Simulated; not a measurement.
# P7Ge7, r2SCAN: a self-consistent calculation at fixed positions

Program: an electronic-structure code (development build), plane waves with its own PAW datasets. The cell is a slab in vacuum. It was generated, and needn't be a real material.

## Input

Lengths are in Å, energies in eV and positions fractional. Keys for the starting density, mixing and convergence are left out.

```yaml
crystal:
  lattice:
    - [3.548555, 0.0, 0.0]
    - [1.889791, 6.042536, 0.0]
    - [0.0, 0.0, 21.936803]
  atoms:
    - { symbol: P, position: [0.192496, 0.12913, 0.033257] }
    - { symbol: P, position: [0.938355, 0.731836, 0.120858] }
    - { symbol: P, position: [0.752855, 0.18649, 0.204645] }
    - { symbol: P, position: [0.470083, 0.683453, 0.277068] }
    - { symbol: P, position: [0.195676, 0.265935, 0.34954] }
    - { symbol: P, position: [0.968112, 0.782758, 0.422021] }
    - { symbol: P, position: [0.578607, 0.270981, 0.491251] }
    - { symbol: Ge, position: [0.920624, 0.856743, 0.028102] }
    - { symbol: Ge, position: [0.666928, 0.372774, 0.105209] }
    - { symbol: Ge, position: [0.364681, 0.889897, 0.173068] }
    - { symbol: Ge, position: [0.114603, 0.387893, 0.259585] }
    - { symbol: Ge, position: [0.885307, 0.903659, 0.315399] }
    - { symbol: Ge, position: [0.550636, 0.493082, 0.388964] }
    - { symbol: Ge, position: [0.351429, 0.006528, 0.478669] }
kpoints:
  mp_grid: { grid: [5, 3, 1], shift: [0.5, 0.0, 0.0] }
magnetization:
  spin_polarized: false
scf:
  occupations: { method: fermi_dirac, width: 0.0223 }
  lower_state_search: "off"
hamiltonian:
  pseudopotentials: { kind: paw }
  xc: r2scan
basis:
  ecutwfc: 500
```

## Result

- Free energy: -35428.0393 eV per cell, -2530.5742 eV per atom (its zero depends on the PAW datasets)
- Energy extrapolated to zero smearing: -35428.0341 eV per cell
- Valence electrons: 133
- k-points at the start of the run: 8
- Spin: not polarised

Electrons near each atom are the smooth valence density's integral over a sphere (radii in Å: P 1.39, Ge 1.40). The spheres may overlap, only waves up to 11 Å⁻¹ are summed, and the values aren't ionic charges.

| Atom | Electrons |
|---|---|
| P 1 | 4.45 |
| P 2 | 4.80 |
| P 3 | 4.63 |
| P 4 | 4.76 |
| P 5 | 4.81 |
| P 6 | 4.53 |
| P 7 | 4.52 |
| Ge 8 | 13.12 |
| Ge 9 | 12.67 |
| Ge 10 | 13.07 |
| Ge 11 | 13.32 |
| Ge 12 | 12.99 |
| Ge 13 | 13.03 |
| Ge 14 | 13.03 |

Long-wave Fourier components of the smooth valence density, as its integral over the cell times exp(-iG·r), in electrons:

| h k l | d, Å | Re | Im |
|---|---|---|---|
| 0 0 1 | 21.937 | -2.88 | -81.0 |
| 0 0 2 | 10.968 | 3.09 | 0.84 |
| 0 0 3 | 7.312 | 1.28 | -21.4 |
| 0 1 0 | 6.043 | 11.4 | 3.73 |
| 0 1 1 | 5.826 | 3.79 | 7.64 |
| 0 1 -1 | 5.826 | 0.09 | 4.32 |
| 0 0 4 | 5.484 | 6.74 | -7.04 |
| 0 1 2 | 5.293 | 12.3 | -4.36 |
| 0 1 -2 | 5.293 | 15.8 | 8.09 |
| 0 1 3 | 4.658 | -5.09 | 11.2 |
| 0 1 -3 | 4.658 | -10.8 | 5.52 |
| 0 0 5 | 4.387 | -8.90 | -10.2 |
| 0 1 4 | 4.061 | 20.2 | 1.73 |
| 0 1 -4 | 4.061 | 21.6 | -4.03 |

This state isn't known to be the ground state.
